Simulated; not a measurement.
# BaInGeH, PBE with spin-orbit coupling: a self-consistent calculation at fixed positions

Program: an electronic-structure code (development build), plane waves with its own PAW datasets. The cell is a known structure type with other elements put in, at an estimated volume. It was generated, and needn't be a real material.

## Input

Lengths are in Å, energies in eV and positions fractional. Keys for the starting density, mixing and convergence are left out.

```yaml
crystal:
  lattice:
    - [2.285188, 3.95806, 0.0]
    - [-2.285188, 3.95806, 0.0]
    - [0.0, 0.0, 5.48682]
  atoms:
    - { symbol: Ba, position: [0.0, 0.0, 0.0] }
    - { symbol: In, position: [0.66667, 0.66666, 0.5395] }
    - { symbol: Ge, position: [0.33333, 0.33334, 0.4551] }
    - { symbol: H, position: [0.66667, 0.66666, 0.8703] }
kpoints:
  mp_grid: { grid: [5, 5, 4], shift: [0.0, 0.0, 0.5] }
magnetization:
  noncollinear: true
  spin_orbit: true
scf:
  occupations: { method: methfessel_paxton, width: 0.0111 }
hamiltonian:
  pseudopotentials: { kind: paw_fr }
  xc: pbe
basis:
  ecutwfc: 420
```

## Result

- Free energy: -15866.6205 eV per cell, -3966.6551 eV per atom (its zero depends on the PAW datasets)
- Energy extrapolated to zero smearing: -15866.6205 eV per cell
- Valence electrons: 38
- k-points at the start of the run: 14
- Spin: spinor wavefunctions, with every site's spin moment under 0.01 μB

Electrons near each atom are the smooth valence density's integral over a sphere (radii in Å: Ba 1.40, In 1.40, Ge 1.40, H 0.66). The spheres may overlap, only waves up to 11 Å⁻¹ are summed, and the values aren't ionic charges.

| Atom | Electrons |
|---|---|
| Ba 1 | 7.36 |
| In 2 | 11.62 |
| Ge 3 | 12.92 |
| H 4 | 0.67 |

Long-wave Fourier components of the smooth valence density, as its integral over the cell times exp(-iG·r), in electrons:

| h k l | d, Å | Re | Im |
|---|---|---|---|
| 0 0 1 | 5.487 | -14.8 | -0.14 |
| 1 1 0 | 3.958 | -5.57 | 0.95 |
| 0 1 0 | 3.958 | -5.57 | -0.95 |
| 1 0 0 | 3.958 | -5.57 | -0.95 |
| 1 1 1 | 3.210 | 16.9 | -1.97 |
| 1 1 -1 | 3.210 | 7.64 | -2.28 |
| 0 1 1 | 3.210 | 7.64 | 2.28 |
| 0 1 -1 | 3.210 | 16.9 | 1.97 |
| 1 0 1 | 3.210 | 7.64 | 2.28 |
| 1 0 -1 | 3.210 | 16.9 | 1.97 |
| 0 0 2 | 2.743 | 16.6 | 2.26 |
| 1 2 0 | 2.285 | 16.0 | 0.00 |
| 2 1 0 | 2.285 | 16.0 | 0.00 |
| 1 -1 0 | 2.285 | 16.0 | 0.00 |

This state isn't known to be the ground state.
